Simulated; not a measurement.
# Bi4MnSe7, r2SCAN: a self-consistent calculation at fixed positions

Program: an electronic-structure code (development build), plane waves with its own PAW datasets. The cell is a known structure type with other elements put in, at an estimated volume. It was generated, and needn't be a real material.

## Input

Lengths are in Å, energies in eV and positions fractional. Keys for the starting density, mixing and convergence are left out.

```yaml
crystal:
  lattice:
    - [0.0, 4.119761, 0.0]
    - [6.701617, -2.059881, 0.0]
    - [3.126857, 0.0, -11.872446]
  atoms:
    - { symbol: Bi, position: [0.12159, 0.24318, 0.07234] }
    - { symbol: Bi, position: [0.87841, 0.75682, 0.92766] }
    - { symbol: Bi, position: [0.3212, 0.6424, 0.33743] }
    - { symbol: Bi, position: [0.6788, 0.3576, 0.66257] }
    - { symbol: Mn, position: [0.0, 0.0, 0.5] }
    - { symbol: Se, position: [0.969, 0.938, 0.3005] }
    - { symbol: Se, position: [0.031, 0.062, 0.6995] }
    - { symbol: Se, position: [0.2574, 0.5148, 0.8559] }
    - { symbol: Se, position: [0.7426, 0.4852, 0.1441] }
    - { symbol: Se, position: [0.351, 0.702, 0.5473] }
    - { symbol: Se, position: [0.649, 0.298, 0.4527] }
    - { symbol: Se, position: [0.5, 0.0, 0.0] }
kpoints:
  mp_grid: { grid: [5, 3, 2], shift: [0.5, 0.0, 0.0] }
magnetization:
  spin_polarized: false
scf:
  occupations: { method: fermi_dirac }
  lower_state_search: "off"
hamiltonian:
  pseudopotentials: { kind: paw }
  xc: r2scan
basis:
  ecutwfc: 500
```

## Result

- Free energy: -91897.6647 eV per cell, -7658.1387 eV per atom (its zero depends on the PAW datasets)
- Energy extrapolated to zero smearing: -91897.5391 eV per cell
- Valence electrons: 187
- k-points at the start of the run: 16
- Spin: not polarised

Electrons near each atom are the smooth valence density's integral over a sphere (radii in Å: Bi 1.40, Mn 1.40, Se 1.40). The spheres may overlap, only waves up to 11 Å⁻¹ are summed, and the values aren't ionic charges.

| Atom | Electrons |
|---|---|
| Bi 1 | 12.64 |
| Bi 2 | 12.64 |
| Bi 3 | 12.64 |
| Bi 4 | 12.64 |
| Mn 5 | 14.00 |
| Se 6 | 15.03 |
| Se 7 | 15.03 |
| Se 8 | 14.99 |
| Se 9 | 14.99 |
| Se 10 | 15.00 |
| Se 11 | 15.00 |
| Se 12 | 15.05 |

Long-wave Fourier components of the smooth valence density, as its integral over the cell times exp(-iG·r), in electrons:

| h k l | d, Å | Re | Im |
|---|---|---|---|
| 0 0 1 | 11.872 | -8.53 | 0.00 |
| 0 1 0 | 6.481 | 2.79 | 0.00 |
| 0 1 1 | 6.417 | -1.94 | 0.00 |
| 0 0 2 | 5.936 | 25.6 | 0.00 |
| 0 1 -1 | 5.162 | -13.3 | 0.00 |
| 0 1 2 | 5.067 | -14.8 | 0.00 |
| 0 0 3 | 3.958 | 6.24 | 0.00 |
| 1 0 0 | 3.926 | 13.5 | 0.00 |
| 1 -1 0 | 3.926 | 13.5 | 0.00 |
| 0 1 -2 | 3.909 | 35.2 | 0.00 |
| 0 1 3 | 3.841 | -7.87 | 0.00 |
| 1 0 1 | 3.817 | 7.71 | 0.00 |
| 1 -1 -1 | 3.817 | 7.71 | 0.00 |
| 1 0 -1 | 3.645 | -11.0 | 0.00 |

This state isn't known to be the ground state.
